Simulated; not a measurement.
# Yb4Pt8, PBE: a self-consistent calculation at fixed positions

Program: an electronic-structure code (development build), plane waves with its own PAW datasets. The cell is a slab in vacuum. It was generated, and needn't be a real material.

## Input

Lengths are in Å, energies in eV and positions fractional. Keys for the starting density, mixing and convergence are left out.

```yaml
crystal:
  lattice:
    - [5.634741, 0.0, 0.0]
    - [-2.876163, 4.628853, 0.0]
    - [0.0, 0.0, 17.942106]
  atoms:
    - { symbol: Yb, position: [0.948556, 0.077959, 0.042382] }
    - { symbol: Yb, position: [0.610903, 0.382053, 0.289235] }
    - { symbol: Yb, position: [0.611529, 0.383992, 0.106249] }
    - { symbol: Yb, position: [0.270647, 0.72515, 0.348593] }
    - { symbol: Pt, position: [0.616151, 0.899318, 0.202796] }
    - { symbol: Pt, position: [0.249193, 0.167934, 0.444459] }
    - { symbol: Pt, position: [0.246322, 0.701021, 0.07873] }
    - { symbol: Pt, position: [0.948702, 0.060473, 0.3309] }
    - { symbol: Pt, position: [0.111015, 0.36548, 0.20374] }
    - { symbol: Pt, position: [0.794676, 0.714126, 0.451514] }
    - { symbol: Pt, position: [0.132925, 0.912719, 0.200313] }
    - { symbol: Pt, position: [0.795343, 0.197936, 0.441268] }
kpoints:
  mp_grid: { grid: [4, 4, 1], shift: [0.5, 0.5, 0.0] }
magnetization:
  spin_polarized: false
scf:
  occupations: { method: fermi_dirac }
  lower_state_search: "off"
hamiltonian:
  pseudopotentials: { kind: paw }
  xc: pbe
basis:
  ecutwfc: 420
```

## Result

- Free energy: -155369.5165 eV per cell, -12947.4597 eV per atom (its zero depends on the PAW datasets)
- Energy extrapolated to zero smearing: -155369.1702 eV per cell
- Valence electrons: 240
- k-points at the start of the run: 8
- Spin: not polarised

Electrons near each atom are the smooth valence density's integral over a sphere (radii in Å: Yb 1.40, Pt 1.40). The spheres may overlap, only waves up to 11 Å⁻¹ are summed, and the values aren't ionic charges.

| Atom | Electrons |
|---|---|
| Yb 1 | 21.99 |
| Yb 2 | 22.04 |
| Yb 3 | 22.02 |
| Yb 4 | 22.03 |
| Pt 5 | 17.02 |
| Pt 6 | 17.02 |
| Pt 7 | 16.89 |
| Pt 8 | 17.20 |
| Pt 9 | 17.12 |
| Pt 10 | 16.96 |
| Pt 11 | 17.06 |
| Pt 12 | 17.00 |

Long-wave Fourier components of the smooth valence density, as the integral over the cell of the density times exp(-iG·r), in electrons:

| h k l | d, Å | Re | Im |
|---|---|---|---|
| 0 0 1 | 17.942 | -5.60 | -156 |
| 0 0 2 | 8.971 | -4.74 | 1.98 |
| 0 0 3 | 5.981 | -3.62 | -50.7 |
| 1 -1 0 | 4.840 | 9.77 | 2.67 |
| 1 0 0 | 4.786 | 18.1 | 5.07 |
| 1 -1 1 | 4.673 | -5.48 | 10.0 |
| 1 -1 -1 | 4.673 | -4.29 | 7.05 |
| 0 1 0 | 4.629 | 16.6 | -14.7 |
| 1 0 1 | 4.624 | -2.12 | -9.12 |
| 1 0 -1 | 4.624 | 3.01 | -3.25 |
| 0 0 4 | 4.486 | -0.64 | 0.44 |
| 0 1 1 | 4.482 | -9.00 | -5.07 |
| 0 1 -1 | 4.482 | 2.66 | 4.84 |
| 1 -1 2 | 4.260 | 12.5 | 5.32 |

This state isn't known to be the ground state.
